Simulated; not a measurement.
# Mn3Ru3H3, a composed functional: a self-consistent calculation at fixed positions

Program: an electronic-structure code (development build), plane waves with its own PAW datasets. The cell is a known structure type with other elements put in, then strained and with its atoms displaced. It was generated, and needn't be a real material.

## Input

Lengths are in Å, energies in eV and positions fractional. Keys for the starting density, mixing and convergence are left out.

```yaml
crystal:
  lattice:
    - [5.843807, -0.107549, -0.056437]
    - [-3.015044, 5.205291, 0.067901]
    - [-0.031304, 0.025416, 3.349836]
  atoms:
    - { symbol: Mn, position: [0.641456, 0.03365, 0.490322] }
    - { symbol: Mn, position: [0.403882, 0.431877, 0.483191] }
    - { symbol: Mn, position: [0.049944, 0.600419, 0.462021] }
    - { symbol: Ru, position: [0.245108, 0.978784, 0.95589] }
    - { symbol: Ru, position: [0.72181, 0.705611, 0.997844] }
    - { symbol: Ru, position: [0.983395, 0.23913, 0.065138] }
    - { symbol: H, position: [0.970206, 0.955903, 0.461368] }
    - { symbol: H, position: [0.270264, 0.642063, 0.079255] }
    - { symbol: H, position: [0.673114, 0.330123, 0.998566] }
kpoints:
  mp_grid: { grid: [4, 4, 5], shift: [0.0, 0.5, 0.0] }
magnetization:
  spin_polarized: false
scf:
  occupations: { method: gaussian, width: 0.1439 }
  lower_state_search: "off"
hamiltonian:
  pseudopotentials: { kind: paw }
  xc: { exchange: r2scan, correlation: pbesol }
basis:
  ecutwfc: 500
```

## Result

- Free energy: -29458.1591 eV per cell, -3273.1288 eV per atom (its zero depends on the PAW datasets)
- Energy extrapolated to zero smearing: -29458.1002 eV per cell
- Valence electrons: 96
- k-points at the start of the run: 40
- Spin: not polarised

Electrons near each atom are the smooth valence density's integral over a sphere (radii in Å: Mn 1.40, Ru 1.40, H 0.66). The spheres may overlap, only waves up to 11 Å⁻¹ are summed, and the values aren't ionic charges.

| Atom | Electrons |
|---|---|
| Mn 1 | 14.61 |
| Mn 2 | 14.57 |
| Mn 3 | 14.62 |
| Ru 4 | 15.09 |
| Ru 5 | 15.19 |
| Ru 6 | 15.37 |
| H 7 | 0.57 |
| H 8 | 0.62 |
| H 9 | 0.55 |

Long-wave Fourier components of the smooth valence density, as its integral over the cell times exp(-iG·r), in electrons:

| h k l | d, Å | Re | Im |
|---|---|---|---|
| 1 -1 0 | 5.161 | 1.45 | 4.96 |
| 0 1 0 | 5.149 | 0.66 | 1.01 |
| 1 0 0 | 5.003 | 4.98 | -0.08 |
| 0 0 1 | 3.349 | -1.74 | -6.20 |
| 1 -2 0 | 3.007 | -27.0 | -2.61 |
| 2 -1 0 | 2.920 | -27.2 | 2.36 |
| 1 1 0 | 2.913 | -8.85 | 4.05 |
| 1 -1 -1 | 2.841 | 7.69 | -8.20 |
| 0 1 1 | 2.826 | 9.76 | 6.36 |
| 1 0 -1 | 2.794 | 9.59 | 6.54 |
| 0 1 -1 | 2.789 | 15.5 | -2.71 |
| 1 -1 1 | 2.779 | 19.7 | -4.59 |
| 1 0 1 | 2.772 | 12.7 | -2.75 |
| 2 -2 0 | 2.580 | 10.4 | -1.13 |

This state isn't known to be the ground state.
